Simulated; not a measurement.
# O2Nd2F2, HSE06: a self-consistent calculation at fixed positions

Program: an electronic-structure code (development build), plane waves with its own PAW datasets. The cell matches entry 1531113 of the Crystallography Open Database, at 1.010 times its volume per atom.

## Input

Lengths are in Å, energies in eV and positions fractional. Keys for the starting density, mixing and convergence are left out.

```yaml
crystal:
  lattice:
    - [1.981383, 3.431848, 0.0]
    - [-1.981383, 3.431848, 0.0]
    - [0.0, -2.287898, 6.563651]
  atoms:
    - { symbol: O, position: [0.1218, 0.1218, 0.3654] }
    - { symbol: O, position: [0.8782, 0.8782, 0.6346] }
    - { symbol: Nd, position: [0.2424, 0.2424, 0.7272], spin: 3.0 }
    - { symbol: Nd, position: [0.7576, 0.7576, 0.2728], spin: -3.0 }
    - { symbol: F, position: [0.3701, 0.3701, 0.1103] }
    - { symbol: F, position: [0.6299, 0.6299, 0.8897] }
kpoints:
  mp_grid: { grid: [5, 5, 3], shift: [0, 0, 0] }
magnetization:
  spin_polarized: true
scf:
  occupations: { method: fermi_dirac }
hamiltonian:
  pseudopotentials: { kind: paw }
  xc: hse06
basis:
  ecutwfc: 420
```

## Result

- Free energy: -17431.4586 eV per cell, -2905.2431 eV per atom (its zero depends on the PAW datasets)
- Energy extrapolated to zero smearing: -17431.4586 eV per cell
- Valence electrons: 54
- k-points at the start of the run: 24
- Spin: collinear
- Total spin moment of the cell: about 0.0 μB

Electrons near each atom are the smooth valence density's integral over a sphere (radii in Å: O 0.95, Nd 1.40, F 0.96). The spheres may overlap, only waves up to 11 Å⁻¹ are summed, and the values aren't ionic charges. The spin moments are the program's own, from other spheres that don't overlap.

| Atom | Electrons | Spin moment, μB |
|---|---|---|
| O 1 | 5.74 | 0.01 |
| O 2 | 5.74 | -0.01 |
| Nd 3 | 11.45 | 2.90 |
| Nd 4 | 11.45 | -2.90 |
| F 5 | 6.77 | 0.00 |
| F 6 | 6.77 | 0.00 |

Long-wave Fourier components of the smooth valence density, as its integral over the cell times exp(-iG·r), in electrons:

| h k l | d, Å | Re | Im |
|---|---|---|---|
| 0 0 1 | 6.564 | -0.67 | 0.00 |
| 1 1 -1 | 3.381 | -0.12 | 0.00 |
| 0 1 0 | 3.381 | -0.12 | 0.00 |
| 1 0 0 | 3.381 | -0.12 | 0.00 |
| 0 0 2 | 3.282 | -13.0 | 0.00 |
| 1 1 0 | 3.241 | -14.6 | 0.00 |
| 0 1 -1 | 3.241 | -14.6 | 0.00 |
| 1 0 -1 | 3.241 | -14.6 | 0.00 |
| 0 1 1 | 2.815 | -7.64 | 0.00 |
| 1 0 1 | 2.815 | -7.64 | 0.00 |
| 1 1 -2 | 2.815 | -7.64 | 0.00 |
| 1 1 1 | 2.587 | 2.12 | 0.00 |
| 0 1 -2 | 2.587 | 2.12 | 0.00 |
| 1 0 -2 | 2.587 | 2.12 | 0.00 |

This state isn't known to be the ground state. A hybrid can settle in a wrong state on a partly filled d or f shell, so these values are doubtful.
